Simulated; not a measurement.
# In8Pt2Nd2, PBE: a self-consistent calculation at fixed positions

Program: an electronic-structure code (development build), plane waves with its own PAW datasets. The cell is a known structure type with other elements put in, then strained and with its atoms displaced. It was generated, and needn't be a real material.

## Input

Lengths are in Å, energies in eV and positions fractional. Keys for the starting density, mixing and convergence are left out.

```yaml
crystal:
  lattice:
    - [4.623189, 0.000996, -0.000238]
    - [2.309741, -8.580553, 0.000147]
    - [0.000403, 0.000242, -7.807176]
  atoms:
    - { symbol: In, position: [0.533194, 0.00412, 0.980829] }
    - { symbol: In, position: [0.48878, 0.013801, 0.497696] }
    - { symbol: Pt, position: [0.773998, 0.454638, 0.750014] }
    - { symbol: Pt, position: [0.23041, 0.550139, 0.248242] }
    - { symbol: In, position: [0.309142, 0.358494, 0.955403] }
    - { symbol: In, position: [0.685322, 0.642231, 0.461938] }
    - { symbol: In, position: [0.715481, 0.638015, 0.067469] }
    - { symbol: In, position: [0.336192, 0.367815, 0.555224] }
    - { symbol: Nd, position: [0.16058, 0.733466, 0.750974] }
    - { symbol: Nd, position: [0.875307, 0.267156, 0.24422] }
    - { symbol: In, position: [0.909446, 0.138589, 0.750753] }
    - { symbol: In, position: [0.034691, 0.871993, 0.240664] }
kpoints:
  mp_grid: { grid: [4, 2, 3], shift: [0.5, 0.0, 0.0] }
magnetization:
  spin_polarized: false
scf:
  occupations: { method: fermi_dirac }
  lower_state_search: "off"
hamiltonian:
  pseudopotentials: { kind: paw }
  xc: pbe
basis:
  ecutwfc: 420
```

## Result

- Free energy: -84493.2143 eV per cell, -7041.1012 eV per atom (its zero depends on the PAW datasets)
- Energy extrapolated to zero smearing: -84492.4897 eV per cell
- Valence electrons: 168
- k-points at the start of the run: 12
- Spin: not polarised

Electrons near each atom are the smooth valence density's integral over a sphere (radii in Å: In 1.40, Pt 1.40, Nd 1.40). The spheres may overlap, only waves up to 11 Å⁻¹ are summed, and the values aren't ionic charges.

| Atom | Electrons |
|---|---|
| In 1 | 11.40 |
| In 2 | 11.37 |
| Pt 3 | 16.96 |
| Pt 4 | 16.96 |
| In 5 | 11.49 |
| In 6 | 11.48 |
| In 7 | 11.50 |
| In 8 | 11.49 |
| Nd 9 | 11.46 |
| Nd 10 | 11.46 |
| In 11 | 11.45 |
| In 12 | 11.42 |

Long-wave Fourier components of the smooth valence density, as its integral over the cell times exp(-iG·r), in electrons:

| h k l | d, Å | Re | Im |
|---|---|---|---|
| 0 1 0 | 8.581 | -25.8 | -1.07 |
| 0 0 1 | 7.807 | 0.91 | 0.90 |
| 0 1 -1 | 5.775 | -13.5 | -1.09 |
| 0 1 1 | 5.775 | 14.9 | 0.20 |
| 1 0 0 | 4.465 | -0.65 | 4.18 |
| 1 1 0 | 4.464 | -2.15 | 4.74 |
| 0 2 0 | 4.290 | 15.8 | -2.57 |
| 0 0 2 | 3.904 | -14.9 | -3.01 |
| 1 0 1 | 3.876 | -5.51 | -2.51 |
| 1 0 -1 | 3.875 | 13.5 | 5.77 |
| 1 1 1 | 3.875 | 9.99 | 4.75 |
| 1 1 -1 | 3.875 | -13.4 | 0.83 |
| 0 2 -1 | 3.760 | 3.81 | 1.57 |
| 0 2 1 | 3.760 | -5.14 | 2.47 |

This state isn't known to be the ground state.
